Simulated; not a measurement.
# O3SmV, HSE06: a self-consistent calculation at fixed positions

Program: an electronic-structure code (development build), plane waves with its own PAW datasets. The cell is a known structure type with other elements put in, at an estimated volume. It was generated, and needn't be a real material.

## Input

Lengths are in Å, energies in eV and positions fractional. Keys for the starting density, mixing and convergence are left out.

```yaml
crystal:
  lattice:
    - [3.867906, 0.0, 0.0]
    - [0.0, 3.867906, 0.0]
    - [0.0, 0.0, 3.867906]
  atoms:
    - { symbol: O, position: [0.5, 0.5, 0.0] }
    - { symbol: O, position: [0.0, 0.5, 0.5] }
    - { symbol: O, position: [0.5, 0.0, 0.5] }
    - { symbol: Sm, position: [0.0, 0.0, 0.0], spin: 5.0 }
    - { symbol: V, position: [0.5, 0.5, 0.5], spin: 2.0 }
kpoints:
  mp_grid: { grid: [3, 3, 3], shift: [0, 0, 0] }
magnetization:
  spin_polarized: true
scf:
  occupations: { method: fermi_dirac }
hamiltonian:
  pseudopotentials: { kind: paw }
  xc: hse06
basis:
  ecutwfc: 420
```

## Result

The hybrid ran on the mesh above. Its density was then corrected to a 5×5×5 mesh, by adding the change that a PBE run showed between the two meshes.

- Free energy: -12866.1994 eV per cell, -2573.2399 eV per atom (its zero depends on the PAW datasets)
- Energy extrapolated to zero smearing: -12866.1668 eV per cell
- Valence electrons: 47
- Spin: collinear
- Total spin moment of the cell: about 6.7 μB

Electrons near each atom are the smooth valence density's integral over a sphere (radii in Å: O 0.95, Sm 1.40, V 1.40). The spheres may overlap, only waves up to 11 Å⁻¹ are summed, and the values aren't ionic charges. The spin moments are the program's own, from other spheres that don't overlap.

| Atom | Electrons | Spin moment, μB |
|---|---|---|
| O 1 | 5.79 | 0.00 |
| O 2 | 5.78 | -0.05 |
| O 3 | 5.79 | -0.01 |
| Sm 4 | 13.51 | 5.35 |
| V 5 | 13.41 | 1.23 |

Long-wave Fourier components of the smooth valence density, as the integral over the cell of the density times exp(-iG·r), in electrons:

| h k l | d, Å | Re | Im |
|---|---|---|---|
| 0 0 1 | 3.868 | -4.07 | 0.00 |
| 0 1 0 | 3.868 | -4.08 | 0.00 |
| 1 0 0 | 3.868 | -4.13 | 0.00 |
| 0 1 1 | 2.735 | 11.3 | 0.00 |
| 0 1 -1 | 2.735 | 11.3 | 0.00 |
| 1 0 1 | 2.735 | 11.4 | 0.00 |
| 1 0 -1 | 2.735 | 11.3 | 0.00 |
| 1 1 0 | 2.735 | 11.3 | 0.00 |
| 1 -1 0 | 2.735 | 11.4 | 0.00 |
| 1 1 1 | 2.233 | 10.3 | 0.00 |
| 1 1 -1 | 2.233 | 10.4 | 0.00 |
| 1 -1 1 | 2.233 | 10.3 | 0.00 |
| 1 -1 -1 | 2.233 | 10.3 | 0.00 |
| 0 0 2 | 1.934 | 18.9 | 0.00 |

This state isn't known to be the ground state. The atoms' spin moments are those before the correction to the finer mesh. A hybrid can settle in a wrong state on a partly filled d or f shell, so these values are doubtful.
